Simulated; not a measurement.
# Se6PdTa2, r2SCAN with spin-orbit coupling: a self-consistent calculation at fixed positions

Program: an electronic-structure code (development build), plane waves with its own PAW datasets. The cell is a known structure type with other elements put in, then strained and with its atoms displaced. It was generated, and needn't be a real material.

## Input

Lengths are in Å, energies in eV and positions fractional. Keys for the starting density, mixing and convergence are left out.

```yaml
crystal:
  lattice:
    - [-0.003496, 3.523916, -0.019522]
    - [6.381864, -1.768255, 0.06991]
    - [-1.79593, 1.817252, -9.714802]
  atoms:
    - { symbol: Se, position: [0.021872, 0.778271, 0.752151] }
    - { symbol: Se, position: [0.989385, 0.225979, 0.246181] }
    - { symbol: Pd, position: [0.997124, 0.002171, 0.000759] }
    - { symbol: Se, position: [0.783614, 0.6908, 0.124422] }
    - { symbol: Se, position: [0.195369, 0.30249, 0.871289] }
    - { symbol: Ta, position: [0.321672, 0.919974, 0.286959] }
    - { symbol: Ta, position: [0.694826, 0.085078, 0.70808] }
    - { symbol: Se, position: [0.335052, 0.217492, 0.546604] }
    - { symbol: Se, position: [0.662677, 0.779669, 0.458593] }
kpoints:
  mp_grid: { grid: [5, 3, 2], shift: [0.0, 0.5, 0.5] }
magnetization:
  noncollinear: true
  spin_orbit: true
scf:
  occupations: { method: fermi_dirac, width: 0.0445 }
hamiltonian:
  pseudopotentials: { kind: paw_fr }
  xc: r2scan
basis:
  ecutwfc: 500
```

## Result

- Free energy: -59674.9116 eV per cell, -6630.5457 eV per atom (its zero depends on the PAW datasets)
- Energy extrapolated to zero smearing: -59674.9034 eV per cell
- Valence electrons: 140
- k-points at the start of the run: 15
- Spin: spinor wavefunctions, with every site's spin moment under 0.01 μB

Electrons near each atom are the smooth valence density's integral over a sphere (radii in Å: Se 1.40, Pd 1.40, Ta 1.40). The spheres may overlap, only waves up to 11 Å⁻¹ are summed, and the values aren't ionic charges.

| Atom | Electrons |
|---|---|
| Se 1 | 14.99 |
| Se 2 | 15.00 |
| Pd 3 | 17.25 |
| Se 4 | 15.11 |
| Se 5 | 15.16 |
| Ta 6 | 10.95 |
| Ta 7 | 11.04 |
| Se 8 | 15.11 |
| Se 9 | 15.04 |

Long-wave Fourier components of the smooth valence density, as the integral over the cell of the density times exp(-iG·r), in electrons:

| h k l | d, Å | Re | Im |
|---|---|---|---|
| 0 0 1 | 9.687 | 3.82 | 0.60 |
| 0 1 0 | 6.263 | 35.2 | -0.73 |
| 0 1 -1 | 5.788 | -9.32 | -0.74 |
| 0 1 1 | 4.854 | 7.30 | 0.33 |
| 0 0 2 | 4.844 | -6.34 | -1.72 |
| 0 1 -2 | 4.244 | -4.83 | 1.35 |
| 0 1 2 | 3.520 | 7.02 | 0.74 |
| 1 -1 1 | 3.377 | 21.2 | 0.50 |
| 1 0 0 | 3.365 | 24.4 | 0.05 |
| 1 0 1 | 3.318 | 41.0 | 1.96 |
| 1 -1 0 | 3.306 | 38.4 | 1.61 |
| 0 0 3 | 3.229 | -11.4 | 0.33 |
| 0 2 -1 | 3.162 | 21.6 | 0.68 |
| 0 2 0 | 3.131 | -39.9 | -1.09 |

This state isn't known to be the ground state.
